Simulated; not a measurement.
# Mg4Er4, PBE: a self-consistent calculation at fixed positions

Program: an electronic-structure code (development build), plane waves with its own PAW datasets. The cell is disordered. It was generated, and needn't be a real material.

## Input

Lengths are in Å, energies in eV and positions fractional. Keys for the starting density, mixing and convergence are left out.

```yaml
crystal:
  lattice:
    - [6.124833, -0.289809, 0.846659]
    - [-0.154719, 6.259107, -0.327451]
    - [0.277403, -0.606847, 6.163668]
  atoms:
    - { symbol: Mg, position: [0.123111, 0.557109, 0.510571] }
    - { symbol: Mg, position: [0.459031, 0.345866, 0.649649] }
    - { symbol: Mg, position: [0.74282, 0.327103, 0.948755] }
    - { symbol: Mg, position: [0.699628, 0.61261, 0.369784] }
    - { symbol: Er, position: [0.251951, 0.216024, 0.10175] }
    - { symbol: Er, position: [0.052913, 0.046764, 0.588394] }
    - { symbol: Er, position: [0.625752, 0.791241, 0.868582] }
    - { symbol: Er, position: [0.094815, 0.691461, 0.015335] }
kpoints:
  mp_grid: { grid: [3, 3, 3], shift: [0.0, 0.5, 0.0] }
magnetization:
  spin_polarized: false
scf:
  occupations: { method: fermi_dirac }
  lower_state_search: "off"
hamiltonian:
  pseudopotentials: { kind: paw }
  xc: pbe
basis:
  ecutwfc: 420
```

## Result

- Free energy: -56037.2896 eV per cell, -7004.6612 eV per atom (its zero depends on the PAW datasets)
- Energy extrapolated to zero smearing: -56036.1792 eV per cell
- Valence electrons: 128
- k-points at the start of the run: 14
- Spin: not polarised

Electrons near each atom are the smooth valence density's integral over a sphere (radii in Å: Mg 1.40, Er 1.40). The spheres may overlap, only waves up to 11 Å⁻¹ are summed, and the values aren't ionic charges.

| Atom | Electrons |
|---|---|
| Mg 1 | 8.98 |
| Mg 2 | 9.02 |
| Mg 3 | 9.03 |
| Mg 4 | 8.94 |
| Er 5 | 20.04 |
| Er 6 | 20.02 |
| Er 7 | 20.03 |
| Er 8 | 20.08 |

Long-wave Fourier components of the smooth valence density, as the integral over the cell of the density times exp(-iG·r), in electrons:

| h k l | d, Å | Re | Im |
|---|---|---|---|
| 0 1 0 | 6.190 | -3.78 | 6.00 |
| 1 0 0 | 6.075 | 15.1 | -13.9 |
| 0 0 1 | 6.034 | 19.8 | 15.2 |
| 1 0 1 | 4.715 | -20.9 | -7.25 |
| 0 1 -1 | 4.656 | 3.55 | -0.70 |
| 1 -1 0 | 4.453 | 28.0 | -10.0 |
| 1 1 0 | 4.227 | -10.6 | -1.28 |
| 1 -1 1 | 4.053 | -28.0 | 0.68 |
| 0 1 1 | 4.048 | -10.1 | 17.9 |
| 1 0 -1 | 3.948 | 4.18 | 4.62 |
| 1 1 1 | 3.507 | -18.9 | 17.8 |
| 1 1 -1 | 3.419 | -18.7 | -5.64 |
| 1 -1 -1 | 3.245 | -4.95 | -6.65 |
| 0 2 0 | 3.095 | -25.0 | -16.1 |

This state isn't known to be the ground state. Spin polarisation was switched off, and a magnetic state may lie much lower.
